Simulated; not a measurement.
# Cu4Sn5Sm2, a composed functional: a self-consistent calculation at fixed positions

Program: an electronic-structure code (development build), plane waves with its own PAW datasets. The cell is a crystal's, with a point defect. It was generated, and needn't be a real material.

## Input

Lengths are in Å, energies in eV and positions fractional. Keys for the starting density, mixing and convergence are left out.

```yaml
crystal:
  lattice:
    - [-0.005593, 4.465381, 0.038691]
    - [4.43145, -0.005593, 0.003072]
    - [2.204237, 2.120427, -12.5674]
  atoms:
    - { symbol: Cu, position: [0.401355, 0.448553, 0.114846] }
    - { symbol: Sn, position: [0.141219, 0.156033, 0.699855] }
    - { symbol: Cu, position: [0.537887, 0.530596, 0.931177] }
    - { symbol: Sm, position: [0.69534, 0.701095, 0.617763] }
    - { symbol: Sm, position: [0.02285, 0.021612, 0.984624] }
    - { symbol: Cu, position: [0.305945, 0.776307, 0.421293] }
    - { symbol: Sn, position: [0.810219, 0.297684, 0.43436] }
    - { symbol: Sn, position: [0.384477, 0.928145, 0.203083] }
    - { symbol: Sn, position: [0.879515, 0.442695, 0.198136] }
    - { symbol: Cu, position: [0.10473, 0.609174, 0.798061] }
    - { symbol: Sn, position: [0.606249, 0.100121, 0.811902] }
kpoints:
  mp_grid: { grid: [4, 4, 2], shift: [0.5, 0.5, 0.5] }
magnetization:
  spin_polarized: false
scf:
  occupations: { method: methfessel_paxton, width: 0.1624 }
hamiltonian:
  pseudopotentials: { kind: paw }
  xc: { exchange: r2scan, correlation: pbesol }
basis:
  ecutwfc: 500
```

## Result

- Free energy: -73310.5106 eV per cell, -6664.5919 eV per atom (its zero depends on the PAW datasets)
- Energy extrapolated to zero smearing: -73310.5179 eV per cell
- Valence electrons: 178
- k-points at the start of the run: 16
- Spin: not polarised

Electrons near each atom are the smooth valence density's integral over a sphere (radii in Å: Cu 1.40, Sn 1.40, Sm 1.40). The spheres may overlap, only waves up to 11 Å⁻¹ are summed, and the values aren't ionic charges.

| Atom | Electrons |
|---|---|
| Cu 1 | 18.98 |
| Sn 2 | 12.60 |
| Cu 3 | 18.55 |
| Sm 4 | 13.76 |
| Sm 5 | 13.72 |
| Cu 6 | 18.18 |
| Sn 7 | 12.15 |
| Sn 8 | 12.35 |
| Sn 9 | 12.34 |
| Cu 10 | 18.58 |
| Sn 11 | 12.58 |

Long-wave Fourier components of the smooth valence density, as the integral over the cell of the density times exp(-iG·r), in electrons:

| h k l | d, Å | Re | Im |
|---|---|---|---|
| 0 0 1 | 12.587 | 20.8 | 10.4 |
| 0 0 2 | 6.293 | -6.38 | 6.21 |
| 1 0 0 | 4.409 | -12.7 | -14.0 |
| 1 0 1 | 4.383 | -17.4 | 7.02 |
| 0 1 0 | 4.365 | -23.4 | 10.1 |
| 0 1 1 | 4.363 | -18.5 | -8.59 |
| 0 0 3 | 4.196 | -22.4 | -19.6 |
| 1 0 -1 | 3.970 | -3.55 | -18.9 |
| 0 1 -1 | 3.921 | -11.9 | -15.1 |
| 0 1 2 | 3.916 | -12.2 | 9.15 |
| 1 0 2 | 3.913 | -10.7 | 11.2 |
| 1 0 -2 | 3.370 | -13.3 | 5.39 |
| 0 1 -2 | 3.329 | 7.65 | 0.43 |
| 0 1 3 | 3.324 | 11.7 | 0.04 |

This state isn't known to be the ground state. Spin polarisation was switched off, and a magnetic state may lie much lower.
